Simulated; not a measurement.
# Sc2KSe6, r2SCAN: a self-consistent calculation at fixed positions

Program: an electronic-structure code (development build), plane waves with its own PAW datasets. The cell is a known structure type with other elements put in, at an estimated volume. It was generated, and needn't be a real material.

## Input

Lengths are in Å, energies in eV and positions fractional. Keys for the starting density, mixing and convergence are left out.

```yaml
crystal:
  lattice:
    - [0.0, 5.501005, 0.0]
    - [4.017125, 0.0, 0.0]
    - [2.008563, 2.750503, -10.730711]
  atoms:
    - { symbol: Sc, position: [0.32122, 0.82122, 0.35756] }
    - { symbol: Sc, position: [0.67878, 0.17878, 0.64244] }
    - { symbol: K, position: [0.0, 0.0, 0.0] }
    - { symbol: Se, position: [0.22643, 0.22643, 0.54714] }
    - { symbol: Se, position: [0.77357, 0.77357, 0.45286] }
    - { symbol: Se, position: [0.63881, 0.39568, 0.20864] }
    - { symbol: Se, position: [0.15255, 0.39568, 0.20864] }
    - { symbol: Se, position: [0.36119, 0.60432, 0.79136] }
    - { symbol: Se, position: [0.84745, 0.60432, 0.79136] }
kpoints:
  mp_grid: { grid: [4, 5, 2], shift: [0.5, 0.5, 0.0] }
magnetization:
  spin_polarized: false
scf:
  occupations: { method: fermi_dirac }
  lower_state_search: "off"
hamiltonian:
  pseudopotentials: { kind: paw }
  xc: r2scan
basis:
  ecutwfc: 500
```

## Result

- Free energy: -38703.1739 eV per cell, -4300.3527 eV per atom (its zero depends on the PAW datasets)
- Energy extrapolated to zero smearing: -38703.0981 eV per cell
- Valence electrons: 127
- k-points at the start of the run: 20
- Spin: not polarised

Electrons near each atom are the smooth valence density's integral over a sphere (radii in Å: Sc 1.40, K 1.40, Se 1.40). The spheres may overlap, only waves up to 11 Å⁻¹ are summed, and the values aren't ionic charges.

| Atom | Electrons |
|---|---|
| Sc 1 | 9.27 |
| Sc 2 | 9.27 |
| K 3 | 7.83 |
| Se 4 | 14.97 |
| Se 5 | 14.97 |
| Se 6 | 14.92 |
| Se 7 | 14.92 |
| Se 8 | 14.92 |
| Se 9 | 14.92 |

Long-wave Fourier components of the smooth valence density, as its integral over the cell times exp(-iG·r), in electrons:

| h k l | d, Å | Re | Im |
|---|---|---|---|
| 0 0 1 | 10.731 | -18.2 | 0.00 |
| 0 0 2 | 5.365 | -21.8 | 0.00 |
| 1 0 0 | 5.329 | 1.77 | 0.00 |
| 1 0 1 | 5.329 | 1.77 | 0.00 |
| 1 0 -1 | 4.361 | 11.6 | 0.00 |
| 1 0 2 | 4.361 | 11.6 | 0.00 |
| 0 1 0 | 3.949 | -23.5 | 0.00 |
| 0 1 1 | 3.949 | -23.5 | 0.00 |
| 0 0 3 | 3.577 | -30.4 | 0.00 |
| 0 1 -1 | 3.503 | 0.05 | 0.00 |
| 0 1 2 | 3.503 | 0.05 | 0.00 |
| 1 0 -2 | 3.384 | 12.6 | 0.00 |
| 1 0 3 | 3.384 | 12.6 | 0.00 |
| 1 -1 0 | 3.244 | 17.2 | 0.00 |

This state isn't known to be the ground state.
